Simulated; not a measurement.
# Ag3IS, r2SCAN: a self-consistent calculation at fixed positions

Program: an electronic-structure code (development build), plane waves with its own PAW datasets. The cell is strained, with displaced atoms. It was generated, and needn't be a real material.

## Input

Lengths are in Å, energies in eV and positions fractional. Keys for the starting density, mixing and convergence are left out.

```yaml
crystal:
  lattice:
    - [4.893233, 0.05806, 0.012742]
    - [0.05806, 4.935921, -0.100286]
    - [0.012742, -0.100286, 4.861671]
  atoms:
    - { symbol: Ag, position: [0.505424, 0.421854, 0.027237] }
    - { symbol: Ag, position: [0.037103, 0.505365, 0.398436] }
    - { symbol: Ag, position: [0.41885, 0.005176, 0.473993] }
    - { symbol: I, position: [0.989284, 0.963599, 0.004122] }
    - { symbol: S, position: [0.507359, 0.520601, 0.522984] }
kpoints:
  mp_grid: { grid: [4, 4, 4], shift: [0.0, 0.5, 0.5] }
magnetization:
  spin_polarized: false
scf:
  occupations: { method: cold, width: 0.089 }
  lower_state_search: "off"
hamiltonian:
  pseudopotentials: { kind: paw }
  xc: r2scan
basis:
  ecutwfc: 500
```

## Result

- Free energy: -31246.3155 eV per cell, -6249.2631 eV per atom (its zero depends on the PAW datasets)
- Energy extrapolated to zero smearing: -31246.3155 eV per cell
- Valence electrons: 80
- k-points at the start of the run: 32
- Spin: not polarised

Electrons near each atom are the smooth valence density's integral over a sphere (radii in Å: Ag 1.40, I 1.40, S 1.32). The spheres may overlap, only waves up to 11 Å⁻¹ are summed, and the values aren't ionic charges.

| Atom | Electrons |
|---|---|
| Ag 1 | 18.02 |
| Ag 2 | 18.03 |
| Ag 3 | 17.99 |
| I 4 | 15.09 |
| S 5 | 5.52 |

Long-wave Fourier components of the smooth valence density, as the integral over the cell of the density times exp(-iG·r), in electrons:

| h k l | d, Å | Re | Im |
|---|---|---|---|
| 0 1 0 | 4.932 | -5.21 | -3.87 |
| 1 0 0 | 4.892 | -5.19 | -9.87 |
| 0 0 1 | 4.859 | -3.59 | -14.6 |
| 0 1 -1 | 3.534 | 0.63 | -11.7 |
| 1 1 0 | 3.515 | 0.86 | 6.19 |
| 1 0 1 | 3.458 | -0.98 | 5.86 |
| 1 0 -1 | 3.437 | 4.85 | 14.7 |
| 1 -1 0 | 3.433 | 0.91 | -12.8 |
| 0 1 1 | 3.392 | -1.35 | 3.08 |
| 1 1 -1 | 2.882 | 36.0 | 4.52 |
| 1 -1 1 | 2.848 | 36.7 | 3.59 |
| 1 1 1 | 2.815 | 39.5 | 18.3 |
| 1 -1 -1 | 2.761 | 37.2 | -10.3 |
| 0 2 0 | 2.466 | 36.5 | 10.8 |

This state isn't known to be the ground state.
